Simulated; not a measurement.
# Br8Rb2Au2, PBEsol: a self-consistent calculation at fixed positions

Program: an electronic-structure code (development build), plane waves with its own PAW datasets. The cell is a known structure type with other elements put in, at an estimated volume. It was generated, and needn't be a real material.

## Input

Lengths are in Å, energies in eV and positions fractional. Keys for the starting density, mixing and convergence are left out.

```yaml
crystal:
  lattice:
    - [0.0, 6.20983, 0.0]
    - [1.415856, -3.104915, 6.427974]
    - [10.269051, 0.0, 0.0]
  atoms:
    - { symbol: Br, position: [0.313, 0.0374, 0.1446] }
    - { symbol: Br, position: [0.7756, 0.9626, 0.3554] }
    - { symbol: Br, position: [0.687, 0.9626, 0.8554] }
    - { symbol: Br, position: [0.2244, 0.0374, 0.6446] }
    - { symbol: Rb, position: [0.7263, 0.5, 0.75] }
    - { symbol: Rb, position: [0.2737, 0.5, 0.25] }
    - { symbol: Br, position: [0.1645, 0.371, 0.9306] }
    - { symbol: Br, position: [0.2935, 0.629, 0.5694] }
    - { symbol: Br, position: [0.8355, 0.629, 0.0694] }
    - { symbol: Br, position: [0.7065, 0.371, 0.4306] }
    - { symbol: Au, position: [0.0, 0.0, 0.0] }
    - { symbol: Au, position: [0.5, 0.0, 0.5] }
kpoints:
  mp_grid: { grid: [3, 3, 2], shift: [0.0, 0.5, 0.0] }
magnetization:
  spin_polarized: false
scf:
  occupations: { method: fermi_dirac }
  lower_state_search: "off"
hamiltonian:
  pseudopotentials: { kind: paw }
  xc: pbesol
basis:
  ecutwfc: 420
```

## Result

- Free energy: -54348.7067 eV per cell, -4529.0589 eV per atom (its zero depends on the PAW datasets)
- Energy extrapolated to zero smearing: -54348.7063 eV per cell
- Valence electrons: 112
- k-points at the start of the run: 8
- Spin: not polarised

Electrons near each atom are the smooth valence density's integral over a sphere (radii in Å: Br 1.40, Rb 1.40, Au 1.40). The spheres may overlap, only waves up to 11 Å⁻¹ are summed, and the values aren't ionic charges.

| Atom | Electrons |
|---|---|
| Br 1 | 6.09 |
| Br 2 | 6.09 |
| Br 3 | 6.09 |
| Br 4 | 6.09 |
| Rb 5 | 7.44 |
| Rb 6 | 7.44 |
| Br 7 | 6.12 |
| Br 8 | 6.12 |
| Br 9 | 6.12 |
| Br 10 | 6.12 |
| Au 11 | 18.03 |
| Au 12 | 18.03 |

Long-wave Fourier components of the smooth valence density, as the integral over the cell of the density times exp(-iG·r), in electrons:

| h k l | d, Å | Re | Im |
|---|---|---|---|
| 0 1 0 | 6.428 | 25.7 | 0.00 |
| 1 0 0 | 5.592 | -1.87 | 0.00 |
| 1 -1 0 | 5.592 | 1.87 | 0.00 |
| 1 0 1 | 5.091 | 30.7 | 0.00 |
| 1 -1 -1 | 5.091 | 30.7 | 0.00 |
| 0 0 2 | 5.014 | 26.5 | 0.00 |
| 1 0 -1 | 4.700 | 38.4 | 0.00 |
| 1 -1 1 | 4.700 | 38.4 | 0.00 |
| 0 1 2 | 4.444 | 35.2 | 0.00 |
| 1 0 2 | 3.920 | -12.8 | 0.00 |
| 1 -1 -2 | 3.920 | 12.8 | 0.00 |
| 0 1 -2 | 3.596 | 21.5 | 0.00 |
| 1 0 -2 | 3.571 | 17.4 | 0.00 |
| 1 -1 2 | 3.571 | -17.4 | 0.00 |

This state isn't known to be the ground state.
